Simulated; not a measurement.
# Ge4YbRh4, PBE: a self-consistent calculation at fixed positions

Program: an electronic-structure code (development build), plane waves with its own PAW datasets. The cell is a crystal's, with a point defect. It was generated, and needn't be a real material.

## Input

Lengths are in Å, energies in eV and positions fractional. Keys for the starting density, mixing and convergence are left out.

```yaml
crystal:
  lattice:
    - [-2.109299, 1.933466, 4.970651]
    - [4.01556, -0.004356, -0.080183]
    - [-0.008713, 8.003204, -0.112216]
  atoms:
    - { symbol: Ge, position: [0.724995, 0.352309, 0.313279] }
    - { symbol: Ge, position: [0.741084, 0.311093, 0.833372] }
    - { symbol: Ge, position: [0.249822, 0.600197, 0.184939] }
    - { symbol: Ge, position: [0.24681, 0.603097, 0.673913] }
    - { symbol: Yb, position: [0.999687, 0.978495, 0.00536] }
    - { symbol: Rh, position: [0.473797, 0.239468, 0.627169] }
    - { symbol: Rh, position: [0.502855, 0.22755, 0.129302] }
    - { symbol: Rh, position: [0.489578, 0.731887, 0.870331] }
    - { symbol: Rh, position: [0.472321, 0.721262, 0.381018] }
kpoints:
  mp_grid: { grid: [4, 5, 3], shift: [0.0, 0.5, 0.0] }
magnetization:
  spin_polarized: false
scf:
  occupations: { method: fermi_dirac }
  lower_state_search: "off"
hamiltonian:
  pseudopotentials: { kind: paw }
  xc: pbe
basis:
  ecutwfc: 420
```

## Result

- Free energy: -56589.4535 eV per cell, -6287.7171 eV per atom (its zero depends on the PAW datasets)
- Energy extrapolated to zero smearing: -56589.3656 eV per cell
- Valence electrons: 148
- k-points at the start of the run: 31
- Spin: not polarised

Electrons near each atom are the smooth valence density's integral over a sphere (radii in Å: Ge 1.40, Yb 1.40, Rh 1.40). The spheres may overlap, only waves up to 11 Å⁻¹ are summed, and the values aren't ionic charges.

| Atom | Electrons |
|---|---|
| Ge 1 | 13.72 |
| Ge 2 | 13.70 |
| Ge 3 | 13.62 |
| Ge 4 | 13.80 |
| Yb 5 | 22.11 |
| Rh 6 | 16.60 |
| Rh 7 | 16.86 |
| Rh 8 | 16.72 |
| Rh 9 | 16.75 |

Long-wave Fourier components of the smooth valence density, as its integral over the cell times exp(-iG·r), in electrons:

| h k l | d, Å | Re | Im |
|---|---|---|---|
| 0 0 1 | 7.492 | 21.9 | -1.25 |
| 1 0 1 | 5.025 | 22.2 | 5.30 |
| 1 0 0 | 4.954 | -38.3 | -5.59 |
| 1 -1 0 | 3.772 | -12.2 | 2.62 |
| 0 0 2 | 3.746 | -8.91 | -0.93 |
| 1 0 2 | 3.674 | -11.8 | -2.33 |
| 0 1 0 | 3.669 | -10.5 | -3.38 |
| 1 0 -1 | 3.592 | 17.8 | 4.37 |
| 1 -1 1 | 3.548 | 11.1 | -2.06 |
| 0 1 1 | 3.496 | 19.9 | 2.00 |
| 1 -1 -1 | 3.215 | 16.9 | -2.78 |
| 0 1 -1 | 3.125 | 18.5 | -1.88 |
| 1 -1 2 | 2.837 | 10.7 | -6.97 |
| 0 1 2 | 2.829 | 11.9 | 4.14 |

This state isn't known to be the ground state.
